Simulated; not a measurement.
# Si2SrCu2, a composed functional: a self-consistent calculation at fixed positions

Program: an electronic-structure code (development build), plane waves with its own PAW datasets. The cell is a known structure type with other elements put in, then strained and with its atoms displaced. It was generated, and needn't be a real material.

## Input

Lengths are in Å, energies in eV and positions fractional. Keys for the starting density, mixing and convergence are left out.

```yaml
crystal:
  lattice:
    - [0.006488, 4.150416, -0.038509]
    - [4.140224, 0.006488, 0.004442]
    - [2.067858, 2.126112, -5.048552]
  atoms:
    - { symbol: Si, position: [0.351855, 0.356811, 0.270699] }
    - { symbol: Si, position: [0.553095, 0.612835, 0.81757] }
    - { symbol: Sr, position: [0.002244, 0.042072, 0.958639] }
    - { symbol: Cu, position: [0.808289, 0.222865, 0.518047] }
    - { symbol: Cu, position: [0.274184, 0.717728, 0.487658] }
kpoints:
  mp_grid: { grid: [3, 3, 2], shift: [0, 0, 0] }
magnetization:
  spin_polarized: false
scf:
  occupations: { method: gaussian, width: 0.0496 }
hamiltonian:
  pseudopotentials: { kind: paw }
  xc:
    exchange: pbe
    correlation: pbe
    exx: { coeff: 0.314, omega: 0.18 }
basis:
  ecutwfc: 420
```

## Result

The hybrid ran on the mesh above. Its free energy and density were then corrected to a 5×5×4 mesh, by adding the change that a PBE run showed between the two meshes.

- Free energy: -18068.7380 eV per cell, -3613.7476 eV per atom (its zero depends on the PAW datasets)
- Valence electrons: 56
- k-points at the start of the run: 10
- Spin: not polarised

Electrons near each atom are the smooth valence density's integral over a sphere (radii in Å: Si 1.40, Sr 1.40, Cu 1.40). The spheres may overlap, only waves up to 11 Å⁻¹ are summed, and the values aren't ionic charges.

| Atom | Electrons |
|---|---|
| Si 1 | 3.75 |
| Si 2 | 3.45 |
| Sr 3 | 8.15 |
| Cu 4 | 18.76 |
| Cu 5 | 18.70 |

Long-wave Fourier components of the smooth valence density, as its integral over the cell times exp(-iG·r), in electrons:

| h k l | d, Å | Re | Im |
|---|---|---|---|
| 0 0 1 | 5.031 | -26.4 | 2.28 |
| 1 0 1 | 3.862 | -3.09 | 3.18 |
| 0 1 0 | 3.832 | 2.67 | -1.90 |
| 0 1 1 | 3.826 | 6.51 | 1.12 |
| 1 0 0 | 3.811 | 6.42 | -1.85 |
| 1 1 1 | 2.936 | -21.7 | 2.73 |
| 1 -1 0 | 2.926 | -19.7 | 14.0 |
| 1 0 2 | 2.633 | 11.9 | -0.64 |
| 0 1 -1 | 2.609 | 1.91 | -2.11 |
| 0 1 2 | 2.603 | -1.38 | -0.14 |
| 1 0 -1 | 2.585 | 3.75 | -0.61 |
| 1 1 2 | 2.549 | 29.2 | -1.94 |
| 1 -1 1 | 2.546 | 26.8 | -10.1 |
| 1 1 0 | 2.523 | 30.1 | -2.86 |

This state isn't known to be the ground state.
